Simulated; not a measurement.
# O6Li4H2, PBE: a self-consistent calculation at fixed positions

Program: an electronic-structure code (development build), plane waves with its own PAW datasets. The cell is a known structure type with other elements put in, then strained and with its atoms displaced. It was generated, and needn't be a real material.

## Input

Lengths are in Å, energies in eV and positions fractional. Keys for the starting density, mixing and convergence are left out.

```yaml
crystal:
  lattice:
    - [-0.047021, 5.020988, -0.196522]
    - [4.569699, -2.551283, 0.151117]
    - [-0.052799, 0.170295, -4.314523]
  atoms:
    - { symbol: O, position: [0.464071, 0.281475, 0.548362] }
    - { symbol: O, position: [0.540757, 0.714463, 0.046038] }
    - { symbol: O, position: [0.179606, 0.716825, 0.552935] }
    - { symbol: O, position: [0.818217, 0.284497, 0.048109] }
    - { symbol: O, position: [0.104213, 0.001943, 0.140405] }
    - { symbol: O, position: [0.901205, 0.993242, 0.636726] }
    - { symbol: Li, position: [0.475022, 0.318266, 0.997574] }
    - { symbol: Li, position: [0.516444, 0.682498, 0.503156] }
    - { symbol: Li, position: [0.160963, 0.682479, 0.999422] }
    - { symbol: Li, position: [0.837539, 0.323503, 0.499062] }
    - { symbol: H, position: [0.16308, 0.00706, 0.46482] }
    - { symbol: H, position: [0.834628, 0.998508, 0.956102] }
kpoints:
  mp_grid: { grid: [4, 4, 4], shift: [0.0, 0.5, 0.0] }
magnetization:
  spin_polarized: false
scf:
  occupations: { method: fermi_dirac }
  lower_state_search: "off"
hamiltonian:
  pseudopotentials: { kind: paw }
  xc: pbe
basis:
  ecutwfc: 420
```

## Result

- Free energy: -4244.7917 eV per cell, -353.7326 eV per atom (its zero depends on the PAW datasets)
- Energy extrapolated to zero smearing: -4244.5649 eV per cell
- Valence electrons: 50
- k-points at the start of the run: 32
- Spin: not polarised

Electrons near each atom are the smooth valence density's integral over a sphere (radii in Å: O 0.95, Li 1.40, H 0.66). The spheres may overlap, only waves up to 11 Å⁻¹ are summed, and the values aren't ionic charges.

| Atom | Electrons |
|---|---|
| O 1 | 5.44 |
| O 2 | 5.43 |
| O 3 | 5.43 |
| O 4 | 5.43 |
| O 5 | 5.41 |
| O 6 | 5.42 |
| Li 7 | 4.08 |
| Li 8 | 4.00 |
| Li 9 | 4.00 |
| Li 10 | 3.99 |
| H 11 | 0.54 |
| H 12 | 0.53 |

Long-wave Fourier components of the smooth valence density, as its integral over the cell times exp(-iG·r), in electrons:

| h k l | d, Å | Re | Im |
|---|---|---|---|
| 0 1 0 | 4.545 | 3.56 | 0.16 |
| 1 -1 0 | 4.419 | 1.44 | -0.56 |
| 1 0 0 | 4.356 | 1.15 | -0.08 |
| 0 0 1 | 4.304 | -0.01 | 0.24 |
| 1 -1 1 | 3.214 | -1.06 | 3.50 |
| 0 1 -1 | 3.161 | 0.22 | -0.03 |
| 1 0 1 | 3.153 | -1.18 | 3.41 |
| 0 1 1 | 3.090 | -0.57 | -0.20 |
| 1 0 -1 | 2.978 | 0.92 | 3.35 |
| 1 -1 -1 | 2.967 | 1.16 | 3.35 |
| 1 -2 0 | 2.612 | 16.3 | -0.40 |
| 1 1 0 | 2.573 | 15.4 | 0.01 |
| 2 -1 0 | 2.504 | -11.7 | -0.20 |
| 1 -2 1 | 2.295 | -6.99 | -6.66 |

This state isn't known to be the ground state.
